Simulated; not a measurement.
# Sr3Sb4Li4, a composed functional: a self-consistent calculation at fixed positions

Program: an electronic-structure code (development build), plane waves with its own PAW datasets. The cell is strained, with displaced atoms. It was generated, and needn't be a real material.

## Input

Lengths are in Å, energies in eV and positions fractional. Keys for the starting density, mixing and convergence are left out.

```yaml
crystal:
  lattice:
    - [-0.022297, 4.982504, -0.001039]
    - [0.032916, -0.001597, 7.573768]
    - [8.085959, 2.455864, -3.752644]
  atoms:
    - { symbol: Sr, position: [0.496174, 0.995846, 0.999707] }
    - { symbol: Sb, position: [0.000102, 0.307925, 0.995431] }
    - { symbol: Sb, position: [0.995996, 0.687786, 0.999712] }
    - { symbol: Sb, position: [0.301813, 0.208541, 0.421563] }
    - { symbol: Sb, position: [0.71348, 0.791796, 0.57938] }
    - { symbol: Sr, position: [0.373309, 0.637991, 0.265365] }
    - { symbol: Sr, position: [0.627441, 0.376253, 0.746856] }
    - { symbol: Li, position: [0.827724, 0.367697, 0.360528] }
    - { symbol: Li, position: [0.191777, 0.00221, 0.637689] }
    - { symbol: Li, position: [0.821856, 0.98706, 0.359727] }
    - { symbol: Li, position: [0.182049, 0.63849, 0.640188] }
kpoints:
  mp_grid: { grid: [4, 3, 3], shift: [0.0, 0.0, 0.5] }
magnetization:
  spin_polarized: false
scf:
  occupations: { method: fermi_dirac }
  lower_state_search: "off"
hamiltonian:
  pseudopotentials: { kind: paw }
  xc:
    exchange: { pbe: { weight: 1.0, kappa: 0.998, mu: 0.2208 } }
    correlation: pbe
basis:
  ecutwfc: 420
```

## Result

- Free energy: -37428.2196 eV per cell, -3402.5654 eV per atom (its zero depends on the PAW datasets)
- Energy extrapolated to zero smearing: -37428.2002 eV per cell
- Valence electrons: 102
- k-points at the start of the run: 19
- Spin: not polarised

Electrons near each atom are the smooth valence density's integral over a sphere (radii in Å: Sr 1.40, Sb 1.40, Li 1.40). The spheres may overlap, only waves up to 11 Å⁻¹ are summed, and the values aren't ionic charges.

| Atom | Electrons |
|---|---|
| Sr 1 | 8.00 |
| Sb 2 | 13.15 |
| Sb 3 | 13.17 |
| Sb 4 | 13.15 |
| Sb 5 | 13.17 |
| Sr 6 | 7.98 |
| Sr 7 | 7.98 |
| Li 8 | 2.58 |
| Li 9 | 2.61 |
| Li 10 | 2.60 |
| Li 11 | 2.60 |

Long-wave Fourier components of the smooth valence density, as its integral over the cell times exp(-iG·r), in electrons:

| h k l | d, Å | Re | Im |
|---|---|---|---|
| 0 0 1 | 8.113 | 3.92 | 0.53 |
| 0 1 0 | 6.886 | -4.10 | 0.80 |
| 0 1 -1 | 6.840 | -5.44 | 0.13 |
| 1 0 0 | 4.775 | 4.59 | 0.33 |
| 1 0 1 | 4.751 | 6.39 | 0.99 |
| 0 1 1 | 4.420 | -10.9 | -0.94 |
| 0 1 -2 | 4.384 | -11.3 | 0.58 |
| 1 -1 1 | 4.163 | -20.9 | 0.91 |
| 1 1 0 | 4.162 | -21.6 | -0.12 |
| 0 0 2 | 4.056 | 26.4 | 1.55 |
| 0 2 -1 | 3.787 | 17.4 | -0.53 |
| 1 -1 0 | 3.722 | 2.08 | -0.96 |
| 1 1 -1 | 3.707 | 1.98 | -1.23 |
| 1 1 1 | 3.699 | 2.34 | -1.29 |

This state isn't known to be the ground state.
